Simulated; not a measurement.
# Ca4Cr2O8, PBE +U: a self-consistent calculation at fixed positions

Program: an electronic-structure code (development build), plane waves with its own PAW datasets. The cell is a known structure type with other elements put in, at an estimated volume. It was generated, and needn't be a real material.

## Input

Lengths are in Å, energies in eV and positions fractional. Keys for the starting density, mixing and convergence are left out.

```yaml
crystal:
  lattice:
    - [3.66990676, 3.66990676, 0.0]
    - [-3.66990676, 3.66990676, 0.0]
    - [1.83495289, 1.83495289, -6.02107358]
  symmetry: { detect: false, time_reversal: true }
  atoms:
    - { symbol: Ca, position: [0.3538, 0.0, 0.2924] }
    - { symbol: Ca, position: [0.8538, 0.5, 0.2924] }
    - { symbol: Ca, position: [0.1462, 0.5, 0.7076] }
    - { symbol: Ca, position: [0.6462, 0.0, 0.7076] }
    - { symbol: Cr, position: [0.0, 0.0, 0.0], spin: 3.0 }
    - { symbol: Cr, position: [0.5, 0.5, 0.0], spin: 3.0 }
    - { symbol: O, position: [0.25, 0.25, 0.0] }
    - { symbol: O, position: [0.75, 0.75, 0.0] }
    - { symbol: O, position: [0.25, 0.75, 0.0] }
    - { symbol: O, position: [0.75, 0.25, 0.0] }
    - { symbol: O, position: [0.163, 0.0, 0.674] }
    - { symbol: O, position: [0.663, 0.5, 0.674] }
    - { symbol: O, position: [0.337, 0.5, 0.326] }
    - { symbol: O, position: [0.837, 0.0, 0.326] }
kpoints:
  mp_grid: { grid: [4, 4, 3], shift: [0.5, 0.5, 0.5] }
magnetization:
  spin_polarized: true
scf:
  occupations: { method: fermi_dirac, width: 0.0951 }
  lower_state_search: standard
hamiltonian:
  pseudopotentials: { kind: paw }
  xc: pbe
  hubbard:
    projectors: all-electron-ortho-atomic
    sites:
      - { species: Cr, l: d, u_eff: 4.02 }
      - { species: O, l: p, u_eff: 4.37 }
    v: [{ species: [Cr, O], l: [d, p], v: 0.87, r_cut: 2.202 }]
basis:
  ecutwfc: 420
```

## Result

- Free energy: -18561.6136 eV per cell, -1325.8295 eV per atom (its zero depends on the PAW datasets)
- Energy extrapolated to zero smearing: -18561.6135 eV per cell
- Valence electrons: 116
- k-points at the start of the run: 24
- Spin: collinear
- Total spin moment of the cell: about 0.0 μB

Electrons near each atom are the smooth valence density's integral over a sphere (radii in Å: Ca 1.40, Cr 1.40, O 0.95). The spheres may overlap, only waves up to 11 Å⁻¹ are summed, and the values aren't ionic charges. The spin moments are the program's own, from other spheres that don't overlap.

| Atom | Electrons | Spin moment, μB |
|---|---|---|
| Ca 1 | 8.50 | 0.00 |
| Ca 2 | 8.50 | 0.00 |
| Ca 3 | 8.50 | 0.00 |
| Ca 4 | 8.50 | 0.00 |
| Cr 5 | 15.06 | 1.60 |
| Cr 6 | 15.06 | -1.60 |
| O 7 | 5.88 | 0.00 |
| O 8 | 5.88 | 0.00 |
| O 9 | 5.88 | 0.00 |
| O 10 | 5.88 | 0.00 |
| O 11 | 5.72 | -0.02 |
| O 12 | 5.72 | 0.02 |
| O 13 | 5.72 | 0.02 |
| O 14 | 5.72 | -0.02 |

Long-wave Fourier components of the smooth valence density, as its integral over the cell times exp(-iG·r), in electrons:

| h k l | d, Å | Re | Im |
|---|---|---|---|
| 0 0 1 | 6.021 | 27.9 | 0.00 |
| 0 1 1 | 3.931 | 0.03 | 0.00 |
| 0 1 -1 | 3.931 | -0.03 | 0.00 |
| 1 1 0 | 3.510 | 15.0 | 0.00 |
| 1 -1 0 | 3.510 | 15.0 | 0.00 |
| 1 1 1 | 3.510 | 15.0 | 0.00 |
| 1 -1 1 | 3.510 | 15.0 | 0.00 |
| 0 0 2 | 3.010 | 6.38 | 0.00 |
| 1 1 -1 | 2.708 | 19.0 | 0.00 |
| 1 -1 -1 | 2.708 | 19.0 | 0.00 |
| 1 1 2 | 2.708 | 19.0 | 0.00 |
| 1 -1 2 | 2.708 | 19.0 | 0.00 |
| 0 1 2 | 2.604 | 0.08 | 0.00 |
| 0 1 -2 | 2.604 | -0.08 | 0.00 |

This state isn't known to be the ground state.
